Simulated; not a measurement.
# H4Y4Eu2, PBE +U: a self-consistent calculation at fixed positions

Program: an electronic-structure code (development build), plane waves with its own PAW datasets. The cell is a known structure type with other elements put in, at an estimated volume. It was generated, and needn't be a real material.

## Input

Lengths are in Å, energies in eV and positions fractional. Keys for the starting density, mixing and convergence are left out.

```yaml
crystal:
  lattice:
    - [2.01697577, 3.49350152, 6.61801501]
    - [-2.01697577, 3.49350152, 0.0]
    - [2.01697577, 3.49350152, -6.61801501]
  atoms:
    - { symbol: H, position: [0.47015, 0.3334, 0.86315] }
    - { symbol: H, position: [0.97015, 0.3334, 0.36315] }
    - { symbol: H, position: [0.02985, 0.6666, 0.63685] }
    - { symbol: H, position: [0.52985, 0.6666, 0.13685] }
    - { symbol: "Y", position: [0.2799, 0.3334, 0.0534] }
    - { symbol: "Y", position: [0.7799, 0.3334, 0.5534] }
    - { symbol: "Y", position: [0.2201, 0.6666, 0.4466] }
    - { symbol: "Y", position: [0.7201, 0.6666, 0.9466] }
    - { symbol: Eu, position: [0.0, 0.0, 0.0] }
    - { symbol: Eu, position: [0.5, 0.0, 0.5] }
kpoints:
  mp_grid: { grid: [3, 5, 3], shift: [0.0, 0.0, 0.0] }
magnetization:
  spin_polarized: true
scf:
  occupations: { method: methfessel_paxton, width: 0.195 }
hamiltonian:
  pseudopotentials: { kind: paw }
  xc: pbe
  hubbard: { projectors: atomic, sites: [{ species: Eu, l: f, u_eff: 7.45 }] }
total_charge: -1
basis:
  ecutwfc: 420
```

## Result

- Free energy: -32971.9673 eV per cell, -3297.1967 eV per atom (its zero depends on the PAW datasets)
- Energy extrapolated to zero smearing: -32971.9703 eV per cell
- Valence electrons: 83
- k-points at the start of the run: 23 (the crystal's symmetry wasn't imposed)
- Spin: collinear
- Total spin moment of the cell: about 0.0 μB

Electrons near each atom are the smooth valence density's integral over a sphere (radii in Å: H 0.66, Y 1.40, Eu 1.40). The spheres may overlap, only waves up to 11 Å⁻¹ are summed, and the values aren't ionic charges. The spin moments are the program's own, from other spheres that don't overlap.

| Atom | Electrons | Spin moment, μB |
|---|---|---|
| H 1 | 0.59 | 0.00 |
| H 2 | 0.59 | 0.00 |
| H 3 | 0.59 | 0.00 |
| H 4 | 0.59 | 0.00 |
| Y 5 | 9.14 | -0.05 |
| Y 6 | 9.14 | 0.05 |
| Y 7 | 9.14 | 0.05 |
| Y 8 | 9.14 | -0.05 |
| Eu 9 | 15.57 | -7.03 |
| Eu 10 | 15.57 | 7.03 |

Long-wave Fourier components of the smooth valence density, as its integral over the cell times exp(-iG·r), in electrons:

| h k l | d, Å | Re | Im |
|---|---|---|---|
| 1 0 -1 | 6.618 | 32.3 | 0.00 |
| 0 1 0 | 3.494 | 8.10 | 0.00 |
| 1 0 1 | 3.494 | 8.10 | 0.00 |
| 1 1 1 | 3.494 | 8.10 | 0.00 |
| 0 0 2 | 3.090 | 36.3 | 0.00 |
| 1 1 -1 | 3.090 | 2.51 | 0.00 |
| 2 0 0 | 3.090 | 2.48 | 0.00 |
| 1 -1 -1 | 3.090 | 36.3 | 0.00 |
| 0 1 2 | 3.090 | 2.49 | 0.00 |
| 2 1 0 | 3.090 | 36.3 | 0.00 |
| 1 0 -3 | 2.402 | 28.5 | 0.00 |
| 2 1 -2 | 2.402 | 16.9 | 0.00 |
| 2 -1 -2 | 2.402 | 28.4 | 0.00 |
| 3 0 -1 | 2.402 | 16.9 | 0.00 |

This state isn't known to be the ground state.
